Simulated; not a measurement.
# N2Sm2, PBE: a self-consistent calculation at fixed positions

Program: an electronic-structure code (development build), plane waves with its own PAW datasets. The cell is strained, with displaced atoms. It was generated, and needn't be a real material.

## Input

Lengths are in Å, energies in eV and positions fractional. Keys for the starting density, mixing and convergence are left out.

```yaml
crystal:
  lattice:
    - [-2.53409, 0.001443, 2.529762]
    - [2.533926, 0.00181, 2.529598]
    - [0.000366, 5.066282, 0.003253]
  atoms:
    - { symbol: "N", position: [0.045795, 0.04775, 0.008064] }
    - { symbol: "N", position: [0.477337, 0.448116, 0.507486] }
    - { symbol: Sm, position: [0.932529, 0.012917, 0.529541] }
    - { symbol: Sm, position: [0.471246, 0.521818, 0.038729] }
kpoints:
  mp_grid: { grid: [5, 5, 4], shift: [0.0, 0.0, 0.0] }
magnetization:
  spin_polarized: false
scf:
  occupations: { method: fermi_dirac }
  lower_state_search: "off"
hamiltonian:
  pseudopotentials: { kind: paw }
  xc: pbe
basis:
  ecutwfc: 420
```

## Result

- Free energy: -17253.5425 eV per cell, -4313.3856 eV per atom (its zero depends on the PAW datasets)
- Energy extrapolated to zero smearing: -17252.8602 eV per cell
- Valence electrons: 42
- k-points at the start of the run: 51
- Spin: not polarised

Electrons near each atom are the smooth valence density's integral over a sphere (radii in Å: N 1.02, Sm 1.40). The spheres may overlap, only waves up to 11 Å⁻¹ are summed, and the values aren't ionic charges.

| Atom | Electrons |
|---|---|
| N 1 | 4.75 |
| N 2 | 4.76 |
| Sm 3 | 13.81 |
| Sm 4 | 13.82 |

Long-wave Fourier components of the smooth valence density, as the integral over the cell of the density times exp(-iG·r), in electrons:

| h k l | d, Å | Re | Im |
|---|---|---|---|
| 0 0 1 | 5.066 | -0.15 | -0.73 |
| 1 0 0 | 3.581 | -0.85 | 0.64 |
| 0 1 0 | 3.580 | 0.09 | -1.92 |
| 0 1 1 | 2.925 | -9.51 | 5.15 |
| 1 0 1 | 2.925 | -10.0 | -2.28 |
| 1 0 -1 | 2.923 | -7.95 | -8.49 |
| 0 1 -1 | 2.923 | -10.3 | -1.38 |
| 1 -1 0 | 2.534 | 19.0 | 5.16 |
| 0 0 2 | 2.533 | 18.9 | -6.51 |
| 1 1 0 | 2.530 | 19.0 | 2.39 |
| 1 -1 -1 | 2.267 | 0.48 | -0.12 |
| 1 -1 1 | 2.266 | 0.36 | -0.98 |
| 1 1 1 | 2.264 | -0.35 | -4.76 |
| 1 1 -1 | 2.262 | 0.56 | -3.93 |

This state isn't known to be the ground state. Spin polarisation was switched off, and a magnetic state may lie much lower.
